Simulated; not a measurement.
# TlS2Mo, LDA +U: a self-consistent calculation at fixed positions

Program: an electronic-structure code (development build), plane waves with its own PAW datasets. The cell is a known structure type with other elements put in, then strained and with its atoms displaced. It was generated, and needn't be a real material.

## Input

Lengths are in Å, energies in eV and positions fractional. Keys for the starting density, mixing and convergence are left out.

```yaml
crystal:
  lattice:
    - [3.591604, -0.00559, -0.049251]
    - [-1.800643, 3.115438, -0.03187]
    - [-1.899129, 0.905614, 7.426418]
  atoms:
    - { symbol: Tl, position: [0.182112, 0.881693, 0.491703] }
    - { symbol: S, position: [0.401897, 0.724051, 0.163225] }
    - { symbol: Mo, position: [0.058371, 0.051937, 0.966091] }
    - { symbol: S, position: [0.490454, 0.286374, 0.807778] }
kpoints:
  mp_grid: { grid: [6, 6, 3], shift: [0.5, 0.0, 0.0] }
magnetization:
  spin_polarized: false
scf:
  occupations: { method: fermi_dirac }
  lower_state_search: "off"
hamiltonian:
  pseudopotentials: { kind: paw }
  xc: lda
  hubbard:
    projectors: all-electron-ortho-atomic
    sites: [{ species: Mo, l: d, u_eff: 1.95 }]
basis:
  ecutwfc: 420
```

## Result

- Free energy: -17725.8298 eV per cell, -4431.4574 eV per atom (its zero depends on the PAW datasets)
- Energy extrapolated to zero smearing: -17725.7844 eV per cell
- Valence electrons: 39
- k-points at the start of the run: 54
- Spin: not polarised

Electrons near each atom are the smooth valence density's integral over a sphere (radii in Å: Tl 1.40, S 1.32, Mo 1.40). The spheres may overlap, only waves up to 11 Å⁻¹ are summed, and the values aren't ionic charges.

| Atom | Electrons |
|---|---|
| Tl 1 | 11.22 |
| S 2 | 5.42 |
| Mo 3 | 13.21 |
| S 4 | 5.92 |

Eigenvalues of the Hubbard occupation matrices (for one spin):

- Mo 3 4d: 0.43 0.50 0.54 0.57 0.65

Long-wave Fourier components of the smooth valence density, as its integral over the cell times exp(-iG·r), in electrons:

| h k l | d, Å | Re | Im |
|---|---|---|---|
| 0 0 1 | 7.415 | 5.33 | 2.44 |
| 0 0 2 | 3.707 | 12.5 | 3.94 |
| 0 1 0 | 3.097 | 11.8 | 2.26 |
| 1 -1 -1 | 3.087 | 5.34 | 3.10 |
| 1 0 0 | 3.057 | 5.35 | -11.1 |
| 1 0 -1 | 3.023 | 2.98 | 1.87 |
| 1 -1 0 | 2.995 | 5.14 | -7.07 |
| 0 1 1 | 2.968 | 6.94 | -5.49 |
| 0 1 -1 | 2.758 | -3.01 | -7.21 |
| 1 -1 -2 | 2.724 | 0.50 | -9.48 |
| 1 0 1 | 2.664 | 1.39 | 3.01 |
| 1 0 -2 | 2.598 | 9.39 | -9.74 |
| 1 -1 1 | 2.545 | 10.6 | 7.92 |
| 0 1 2 | 2.507 | 13.1 | 5.27 |

This state isn't known to be the ground state.
